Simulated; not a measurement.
# Tb6Ga2, PBE: a self-consistent calculation at fixed positions

Program: an electronic-structure code (development build), plane waves with its own PAW datasets. The cell is a known structure type with other elements put in, then strained and with its atoms displaced. It was generated, and needn't be a real material.

## Input

Lengths are in Å, energies in eV and positions fractional. Keys for the starting density, mixing and convergence are left out.

```yaml
crystal:
  lattice:
    - [7.009459, 0.005568, -0.001354]
    - [-3.499907, 6.084548, -0.026661]
    - [-0.001093, -0.025481, 5.621118]
  atoms:
    - { symbol: Tb, position: [0.800509, 0.183821, 0.239919] }
    - { symbol: Tb, position: [0.636365, 0.8444, 0.74533] }
    - { symbol: Tb, position: [0.823621, 0.66607, 0.252641] }
    - { symbol: Tb, position: [0.163701, 0.929448, 0.772728] }
    - { symbol: Tb, position: [0.368556, 0.187339, 0.23994] }
    - { symbol: Tb, position: [0.178741, 0.365612, 0.849397] }
    - { symbol: Ga, position: [0.289662, 0.646256, 0.231233] }
    - { symbol: Ga, position: [0.657016, 0.319687, 0.757295] }
kpoints:
  mp_grid: { grid: [3, 3, 3], shift: [0.5, 0.5, 0.5] }
magnetization:
  spin_polarized: false
scf:
  occupations: { method: fermi_dirac }
  lower_state_search: "off"
hamiltonian:
  pseudopotentials: { kind: paw }
  xc: pbe
basis:
  ecutwfc: 420
```

## Result

- Free energy: -67199.6713 eV per cell, -8399.9589 eV per atom (its zero depends on the PAW datasets)
- Energy extrapolated to zero smearing: -67197.3445 eV per cell
- Valence electrons: 140
- k-points at the start of the run: 14
- Spin: not polarised

Electrons near each atom are the smooth valence density's integral over a sphere (radii in Å: Tb 1.40, Ga 1.40). The spheres may overlap, only waves up to 11 Å⁻¹ are summed, and the values aren't ionic charges.

| Atom | Electrons |
|---|---|
| Tb 1 | 16.92 |
| Tb 2 | 16.86 |
| Tb 3 | 16.87 |
| Tb 4 | 16.93 |
| Tb 5 | 16.96 |
| Tb 6 | 16.97 |
| Ga 7 | 11.88 |
| Ga 8 | 11.87 |

Long-wave Fourier components of the smooth valence density, as its integral over the cell times exp(-iG·r), in electrons:

| h k l | d, Å | Re | Im |
|---|---|---|---|
| 0 1 0 | 6.087 | 5.70 | -9.03 |
| 1 0 0 | 6.079 | -3.22 | 0.14 |
| 1 -1 0 | 6.070 | 2.52 | -3.82 |
| 0 0 1 | 5.621 | 15.0 | -3.11 |
| 0 1 -1 | 4.148 | 0.97 | -18.0 |
| 1 0 -1 | 4.137 | -4.49 | -8.97 |
| 1 -1 1 | 4.133 | -6.40 | 13.2 |
| 1 0 1 | 4.117 | 12.3 | -11.8 |
| 1 -1 -1 | 4.116 | 10.2 | -1.56 |
| 0 1 1 | 4.111 | -9.04 | 3.84 |
| 1 1 0 | 3.514 | -7.79 | 5.05 |
| 1 -2 0 | 3.510 | 3.67 | -18.6 |
| 2 -1 0 | 3.505 | -0.77 | -9.22 |
| 0 2 0 | 3.044 | -28.5 | 2.56 |

This state isn't known to be the ground state.
